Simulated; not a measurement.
# LiCa, a composed functional: a self-consistent calculation at fixed positions

Program: an electronic-structure code (development build), plane waves with its own PAW datasets. The cell is a crystal's, with a point defect. It was generated, and needn't be a real material.

## Input

Lengths are in Å, energies in eV and positions fractional. Keys for the starting density, mixing and convergence are left out.

```yaml
crystal:
  lattice:
    - [0.012071, 5.35034, -0.015596]
    - [5.346014, 0.012071, 0.009766]
    - [2.668764, 2.697621, -5.640265]
  atoms:
    - { symbol: Li, position: [0.00504, 0.95761, 0.045761] }
    - { symbol: Ca, position: [0.26861, 0.749755, 0.488957] }
kpoints:
  mp_grid: { grid: [2, 2, 2], shift: [0, 0, 0] }
magnetization:
  spin_polarized: false
scf:
  occupations: { method: fermi_dirac }
hamiltonian:
  pseudopotentials: { kind: paw }
  xc: { exchange: pbe, correlation: pbe, exx: { coeff: 0.233 } }
basis:
  ecutwfc: 420
```

## Result

The hybrid ran on the mesh above. Its free energy and density were then corrected to a 4×4×3 mesh, by adding the change that a PBE run showed between the two meshes.

- Free energy: -2020.8456 eV per cell, -1010.4228 eV per atom (its zero depends on the PAW datasets)
- Valence electrons: 13
- k-points at the start of the run: 8
- Spin: not polarised

Electrons near each atom are the smooth valence density's integral over a sphere (radii in Å: Li 1.40, Ca 1.40). The spheres may overlap, only waves up to 11 Å⁻¹ are summed, and the values aren't ionic charges.

| Atom | Electrons |
|---|---|
| Li 1 | 2.25 |
| Ca 2 | 8.17 |

Long-wave Fourier components of the smooth valence density, as its integral over the cell times exp(-iG·r), in electrons:

| h k l | d, Å | Re | Im |
|---|---|---|---|
| 0 0 1 | 5.637 | -5.55 | -1.24 |
| 1 0 1 | 4.845 | 2.41 | 6.56 |
| 0 1 0 | 4.837 | 2.11 | 7.86 |
| 0 1 1 | 4.824 | 2.71 | -7.31 |
| 1 0 0 | 4.823 | 1.33 | -7.26 |
| 1 1 1 | 3.790 | -4.54 | 0.19 |
| 1 -1 0 | 3.773 | -4.46 | 0.18 |
| 1 1 2 | 3.148 | 7.41 | -0.47 |
| 1 -1 1 | 3.145 | 7.21 | -1.28 |
| 1 1 0 | 3.143 | 7.44 | -0.24 |
| 1 -1 -1 | 3.126 | 7.39 | -1.07 |
| 1 0 2 | 3.084 | 1.52 | -6.63 |
| 0 1 -1 | 3.080 | 1.05 | -4.69 |
| 0 1 2 | 3.069 | 0.82 | 5.01 |

This state isn't known to be the ground state.
